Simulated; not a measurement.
# Mn4Ge4Er4, PBE: a self-consistent calculation at fixed positions

Program: an electronic-structure code (development build), plane waves with its own PAW datasets. The cell is strained, with displaced atoms. It was generated, and needn't be a real material.

## Input

Lengths are in Å, energies in eV and positions fractional. Keys for the starting density, mixing and convergence are left out.

```yaml
crystal:
  lattice:
    - [6.962124, -0.015482, -0.002793]
    - [-0.009049, 4.042337, 0.069896]
    - [-0.003238, 0.138645, 8.105486]
  atoms:
    - { symbol: Mn, position: [0.138539, 0.245562, 0.048284] }
    - { symbol: Mn, position: [0.360829, 0.767279, 0.558712] }
    - { symbol: Mn, position: [0.633585, 0.250307, 0.438008] }
    - { symbol: Mn, position: [0.86378, 0.767177, 0.941338] }
    - { symbol: Ge, position: [0.267283, 0.250319, 0.373047] }
    - { symbol: Ge, position: [0.230125, 0.749936, 0.877772] }
    - { symbol: Ge, position: [0.764291, 0.25987, 0.12858] }
    - { symbol: Ge, position: [0.725705, 0.747144, 0.630946] }
    - { symbol: Er, position: [0.027111, 0.252097, 0.672079] }
    - { symbol: Er, position: [0.476481, 0.7355, 0.185563] }
    - { symbol: Er, position: [0.535966, 0.253671, 0.820406] }
    - { symbol: Er, position: [0.969044, 0.757099, 0.317938] }
kpoints:
  mp_grid: { grid: [3, 5, 3], shift: [0.5, 0.5, 0.5] }
magnetization:
  spin_polarized: false
scf:
  occupations: { method: fermi_dirac }
  lower_state_search: "off"
hamiltonian:
  pseudopotentials: { kind: paw }
  xc: pbe
basis:
  ecutwfc: 420
```

## Result

- Free energy: -81121.7711 eV per cell, -6760.1476 eV per atom (its zero depends on the PAW datasets)
- Energy extrapolated to zero smearing: -81120.4846 eV per cell
- Valence electrons: 204
- k-points at the start of the run: 23
- Spin: not polarised

Electrons near each atom are the smooth valence density's integral over a sphere (radii in Å: Mn 1.40, Ge 1.40, Er 1.40). The spheres may overlap, only waves up to 11 Å⁻¹ are summed, and the values aren't ionic charges.

| Atom | Electrons |
|---|---|
| Mn 1 | 14.37 |
| Mn 2 | 14.37 |
| Mn 3 | 14.38 |
| Mn 4 | 14.38 |
| Ge 5 | 13.12 |
| Ge 6 | 13.11 |
| Ge 7 | 13.12 |
| Ge 8 | 13.12 |
| Er 9 | 20.04 |
| Er 10 | 20.06 |
| Er 11 | 20.04 |
| Er 12 | 20.03 |

Long-wave Fourier components of the smooth valence density, as its integral over the cell times exp(-iG·r), in electrons:

| h k l | d, Å | Re | Im |
|---|---|---|---|
| 0 0 1 | 8.102 | -0.44 | -0.43 |
| 1 0 0 | 6.962 | -0.68 | 1.55 |
| 1 0 -1 | 5.282 | 4.52 | -0.13 |
| 1 0 1 | 5.279 | 4.95 | 1.52 |
| 0 0 2 | 4.051 | -8.05 | 1.19 |
| 0 1 0 | 4.040 | 0.61 | -0.21 |
| 0 1 1 | 3.667 | 10.9 | 1.87 |
| 0 1 -1 | 3.567 | -12.6 | -0.82 |
| 1 0 -2 | 3.502 | -7.72 | -3.14 |
| 1 -1 0 | 3.501 | 2.43 | -0.88 |
| 1 0 2 | 3.500 | 12.9 | -4.38 |
| 1 1 0 | 3.488 | 2.57 | -0.71 |
| 2 0 0 | 3.481 | 11.6 | -3.28 |
| 1 -1 -1 | 3.250 | 0.81 | 1.77 |

This state isn't known to be the ground state.
